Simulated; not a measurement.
# Ge4Pd4, a composed functional: a self-consistent calculation at fixed positions

Program: an electronic-structure code (development build), plane waves with its own PAW datasets. The cell is strained, with displaced atoms. It was generated, and needn't be a real material.

## Input

Lengths are in Å, energies in eV and positions fractional. Keys for the starting density, mixing and convergence are left out.

```yaml
crystal:
  lattice:
    - [5.859327, 0.000907, 0.070778]
    - [0.000546, 3.426607, -0.047008]
    - [0.076617, -0.084523, 6.257872]
  atoms:
    - { symbol: Ge, position: [0.219991, 0.313361, 0.595117] }
    - { symbol: Ge, position: [0.297147, 0.694463, 0.099794] }
    - { symbol: Ge, position: [0.703357, 0.179402, 0.906602] }
    - { symbol: Ge, position: [0.769316, 0.703352, 0.416372] }
    - { symbol: Pd, position: [0.991285, 0.170126, 0.182193] }
    - { symbol: Pd, position: [0.477728, 0.869351, 0.686351] }
    - { symbol: Pd, position: [0.497397, 0.220768, 0.352083] }
    - { symbol: Pd, position: [0.014521, 0.747068, 0.782109] }
kpoints:
  mp_grid: { grid: [3, 5, 3], shift: [0.0, 0.5, 0.0] }
magnetization:
  spin_polarized: false
scf:
  occupations: { method: fermi_dirac }
  lower_state_search: "off"
hamiltonian:
  pseudopotentials: { kind: paw }
  xc: { exchange: r2scan, correlation: pbe }
basis:
  ecutwfc: 500
```

## Result

- Free energy: -45150.6121 eV per cell, -5643.8265 eV per atom (its zero depends on the PAW datasets)
- Energy extrapolated to zero smearing: -45150.5784 eV per cell
- Valence electrons: 128
- k-points at the start of the run: 23
- Spin: not polarised

Electrons near each atom are the smooth valence density's integral over a sphere (radii in Å: Ge 1.40, Pd 1.40). The spheres may overlap, only waves up to 11 Å⁻¹ are summed, and the values aren't ionic charges.

| Atom | Electrons |
|---|---|
| Ge 1 | 13.76 |
| Ge 2 | 12.98 |
| Ge 3 | 13.25 |
| Ge 4 | 13.27 |
| Pd 5 | 17.55 |
| Pd 6 | 17.98 |
| Pd 7 | 17.85 |
| Pd 8 | 17.67 |

Long-wave Fourier components of the smooth valence density, as its integral over the cell times exp(-iG·r), in electrons:

| h k l | d, Å | Re | Im |
|---|---|---|---|
| 0 0 1 | 6.255 | -6.66 | 3.41 |
| 1 0 0 | 5.858 | -3.28 | -2.92 |
| 1 0 1 | 4.329 | 17.9 | 0.69 |
| 1 0 -1 | 4.225 | 11.3 | 0.71 |
| 0 1 0 | 3.426 | 10.9 | -0.91 |
| 0 0 2 | 3.127 | -15.4 | -2.36 |
| 0 1 -1 | 3.040 | 22.4 | -2.76 |
| 0 1 1 | 2.971 | -13.6 | 4.93 |
| 1 1 0 | 2.958 | -4.15 | 10.9 |
| 1 -1 0 | 2.956 | -7.55 | 3.39 |
| 2 0 0 | 2.929 | 11.2 | 1.54 |
| 1 0 2 | 2.787 | -40.3 | -3.73 |
| 1 0 -2 | 2.731 | 25.4 | 10.6 |
| 1 -1 1 | 2.710 | -18.4 | -2.17 |

This state isn't known to be the ground state.
